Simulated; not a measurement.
# K2Te7SeGd2, a composed functional: a self-consistent calculation at fixed positions

Program: an electronic-structure code (development build), plane waves with its own PAW datasets. The cell is a crystal's, with a point defect. It was generated, and needn't be a real material.

## Input

Lengths are in Å, energies in eV and positions fractional. Keys for the starting density, mixing and convergence are left out.

```yaml
crystal:
  lattice:
    - [6.507376, 0.022643, -0.005739]
    - [0.022643, 6.621366, -0.029699]
    - [-0.007276, -0.037652, 8.334808]
  atoms:
    - { symbol: K, position: [0.248128, 0.243217, 0.972431] }
    - { symbol: K, position: [0.690128, 0.724149, 0.993034] }
    - { symbol: Te, position: [0.616547, 0.083339, 0.249367] }
    - { symbol: Te, position: [0.416195, 0.61955, 0.297822] }
    - { symbol: Te, position: [0.905247, 0.390799, 0.288835] }
    - { symbol: Te, position: [0.07328, 0.851359, 0.261279] }
    - { symbol: Te, position: [0.58838, 0.425876, 0.700176] }
    - { symbol: Te, position: [0.387634, 0.882093, 0.703736] }
    - { symbol: Te, position: [0.889404, 0.111719, 0.697471] }
    - { symbol: Se, position: [0.071014, 0.610565, 0.737066] }
    - { symbol: Gd, position: [0.255676, 0.218447, 0.51268] }
    - { symbol: Gd, position: [0.751259, 0.716868, 0.546807] }
kpoints:
  mp_grid: { grid: [3, 3, 2], shift: [0.0, 0.0, 0.5] }
magnetization:
  spin_polarized: false
scf:
  occupations: { method: fermi_dirac }
  lower_state_search: "off"
hamiltonian:
  pseudopotentials: { kind: paw }
  xc: { exchange: { rpbe: 0.4, slater: 0.6 }, correlation: lda }
total_charge: 1
basis:
  ecutwfc: 420
```

## Result

- Free energy: -75379.7604 eV per cell, -6281.6467 eV per atom (its zero depends on the PAW datasets)
- Energy extrapolated to zero smearing: -75378.9176 eV per cell
- Valence electrons: 181
- k-points at the start of the run: 9
- Spin: not polarised

Electrons near each atom are the smooth valence density's integral over a sphere (radii in Å: K 1.40, Te 1.40, Se 1.40, Gd 1.40). The spheres may overlap, only waves up to 11 Å⁻¹ are summed, and the values aren't ionic charges.

| Atom | Electrons |
|---|---|
| K 1 | 7.85 |
| K 2 | 7.89 |
| Te 3 | 14.08 |
| Te 4 | 14.13 |
| Te 5 | 14.10 |
| Te 6 | 14.09 |
| Te 7 | 14.30 |
| Te 8 | 14.18 |
| Te 9 | 14.14 |
| Se 10 | 14.95 |
| Gd 11 | 15.86 |
| Gd 12 | 16.09 |

Long-wave Fourier components of the smooth valence density, as its integral over the cell times exp(-iG·r), in electrons:

| h k l | d, Å | Re | Im |
|---|---|---|---|
| 0 0 1 | 8.335 | -39.7 | 7.17 |
| 0 1 0 | 6.621 | -4.36 | 8.34 |
| 1 0 0 | 6.507 | -0.17 | 4.49 |
| 0 1 -1 | 5.207 | 3.83 | 4.29 |
| 0 1 1 | 5.162 | 1.00 | -3.36 |
| 1 0 -1 | 5.133 | -1.49 | -1.31 |
| 1 0 1 | 5.125 | 1.04 | -1.03 |
| 1 1 0 | 4.657 | -6.27 | -7.46 |
| 1 -1 0 | 4.625 | 4.78 | -2.80 |
| 0 0 2 | 4.167 | -48.8 | -15.7 |
| 1 1 -1 | 4.079 | -1.29 | 12.0 |
| 1 -1 1 | 4.053 | -3.98 | 11.2 |
| 1 1 1 | 4.053 | 8.30 | 1.94 |
| 1 -1 -1 | 4.035 | -14.0 | -4.12 |

This state isn't known to be the ground state.
